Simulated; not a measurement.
# Fe2As2, PBE: a self-consistent calculation at fixed positions

Program: an electronic-structure code (development build), plane waves with its own PAW datasets. The cell is a known structure type with other elements put in, at an estimated volume. It was generated, and needn't be a real material.

## Input

Lengths are in Å, energies in eV and positions fractional. Keys for the starting density, mixing and convergence are left out.

```yaml
crystal:
  lattice:
    - [5.1042393, 2.55211965, 2.55211965]
    - [2.55211965, 5.1042393, 2.55211965]
    - [2.55211965, 2.55211965, 5.1042393]
  atoms:
    - { symbol: Fe, position: [0.0, 0.0, 0.0], spin: 5.0 }
    - { symbol: Fe, position: [0.5, 0.5, 0.5], spin: 5.0 }
    - { symbol: As, position: [0.25, 0.25, 0.25] }
    - { symbol: As, position: [0.75, 0.75, 0.75] }
kpoints:
  mp_grid: { grid: [6, 6, 6], shift: [0.0, 0.0, 0.0] }
magnetization:
  spin_polarized: true
scf:
  occupations: { method: fermi_dirac }
hamiltonian:
  pseudopotentials: { kind: paw }
  xc: pbe
basis:
  ecutwfc: 420
```

## Result

- Free energy: -18672.3454 eV per cell, -4668.0864 eV per atom (its zero depends on the PAW datasets)
- Energy extrapolated to zero smearing: -18672.2409 eV per cell
- Valence electrons: 62
- k-points at the start of the run: 32
- Spin: collinear
- Total spin moment of the cell: about 5.2 μB

Electrons near each atom are the smooth valence density's integral over a sphere (radii in Å: Fe 1.40, As 1.40). The spheres may overlap, only waves up to 11 Å⁻¹ are summed, and the values aren't ionic charges. The spin moments are the program's own, from other spheres that don't overlap.

| Atom | Electrons | Spin moment, μB |
|---|---|---|
| Fe 1 | 15.47 | 2.59 |
| Fe 2 | 15.47 | 2.59 |
| As 3 | 14.15 | -0.03 |
| As 4 | 14.15 | -0.03 |

Long-wave Fourier components of the smooth valence density, as its integral over the cell times exp(-iG·r), in electrons:

| h k l | d, Å | Re | Im |
|---|---|---|---|
| 0 1 1 | 2.947 | 2.70 | 0.00 |
| 1 0 1 | 2.947 | 2.70 | 0.00 |
| 1 1 0 | 2.947 | 2.70 | 0.00 |
| 2 2 2 | 2.947 | 2.71 | 0.00 |
| 2 1 1 | 2.552 | 38.3 | 0.00 |
| 1 1 2 | 2.552 | 38.3 | 0.00 |
| 1 2 1 | 2.552 | 38.3 | 0.00 |
| 1 0 -1 | 1.805 | 27.9 | 0.00 |
| 1 -1 0 | 1.805 | 27.9 | 0.00 |
| 2 3 3 | 1.805 | 27.9 | 0.00 |
| 3 2 3 | 1.805 | 27.9 | 0.00 |
| 3 3 2 | 1.805 | 27.9 | 0.00 |
| 0 1 -1 | 1.805 | 27.9 | 0.00 |
| 2 0 0 | 1.539 | 1.90 | 0.00 |

This state isn't known to be the ground state.
